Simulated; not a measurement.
# Mn2As2Zn, a composed functional: a self-consistent calculation at fixed positions

Program: an electronic-structure code (development build), plane waves with its own PAW datasets. The cell matches entry 1536588 of the Crystallography Open Database, at 1.039 times its volume per atom.

## Input

Lengths are in Å, energies in eV and positions fractional. Keys for the starting density, mixing and convergence are left out.

```yaml
crystal:
  lattice:
    - [4.151404, 0.0, 0.0]
    - [-2.075702, 3.595223, 0.0]
    - [0.0, 0.0, 6.65602]
  atoms:
    - { symbol: Mn, position: [0.3333, 0.6667, 0.36944] }
    - { symbol: Mn, position: [0.6667, 0.3333, 0.63056] }
    - { symbol: As, position: [0.3333, 0.6667, 0.76793] }
    - { symbol: As, position: [0.6667, 0.3333, 0.23207] }
    - { symbol: Zn, position: [0.0, 0.0, 0.0] }
kpoints:
  mp_grid: { grid: [5, 5, 3], shift: [0.0, 0.0, 0.5] }
magnetization:
  spin_polarized: false
scf:
  occupations: { method: fermi_dirac }
  lower_state_search: "off"
hamiltonian:
  pseudopotentials: { kind: paw }
  xc: { exchange: r2scan, correlation: pbesol }
basis:
  ecutwfc: 500
```

## Result

- Free energy: -20882.6777 eV per cell, -4176.5355 eV per atom (its zero depends on the PAW datasets)
- Energy extrapolated to zero smearing: -20882.5480 eV per cell
- Valence electrons: 72
- k-points at the start of the run: 24
- Spin: not polarised

Electrons near each atom are the smooth valence density's integral over a sphere (radii in Å: Mn 1.40, As 1.40, Zn 1.40). The spheres may overlap, only waves up to 11 Å⁻¹ are summed, and the values aren't ionic charges.

| Atom | Electrons |
|---|---|
| Mn 1 | 14.20 |
| Mn 2 | 14.20 |
| As 3 | 14.11 |
| As 4 | 14.11 |
| Zn 5 | 10.86 |

Long-wave Fourier components of the smooth valence density, as its integral over the cell times exp(-iG·r), in electrons:

| h k l | d, Å | Re | Im |
|---|---|---|---|
| 0 0 1 | 6.656 | -4.78 | 0.00 |
| 1 0 0 | 3.595 | -13.5 | 0.00 |
| 0 1 0 | 3.595 | -13.5 | 0.00 |
| 1 -1 0 | 3.595 | -13.5 | 0.00 |
| 0 0 2 | 3.328 | -13.6 | 0.00 |
| 1 0 1 | 3.163 | 19.1 | 0.00 |
| 1 0 -1 | 3.163 | 10.4 | 0.00 |
| 0 1 1 | 3.163 | 10.4 | 0.00 |
| 0 1 -1 | 3.163 | 19.1 | 0.00 |
| 1 -1 1 | 3.163 | 10.4 | 0.00 |
| 1 -1 -1 | 3.163 | 19.1 | 0.00 |
| 1 0 2 | 2.442 | 35.2 | 0.00 |
| 1 0 -2 | 2.442 | -2.37 | 0.00 |
| 0 1 2 | 2.442 | -2.37 | 0.00 |

This state isn't known to be the ground state.
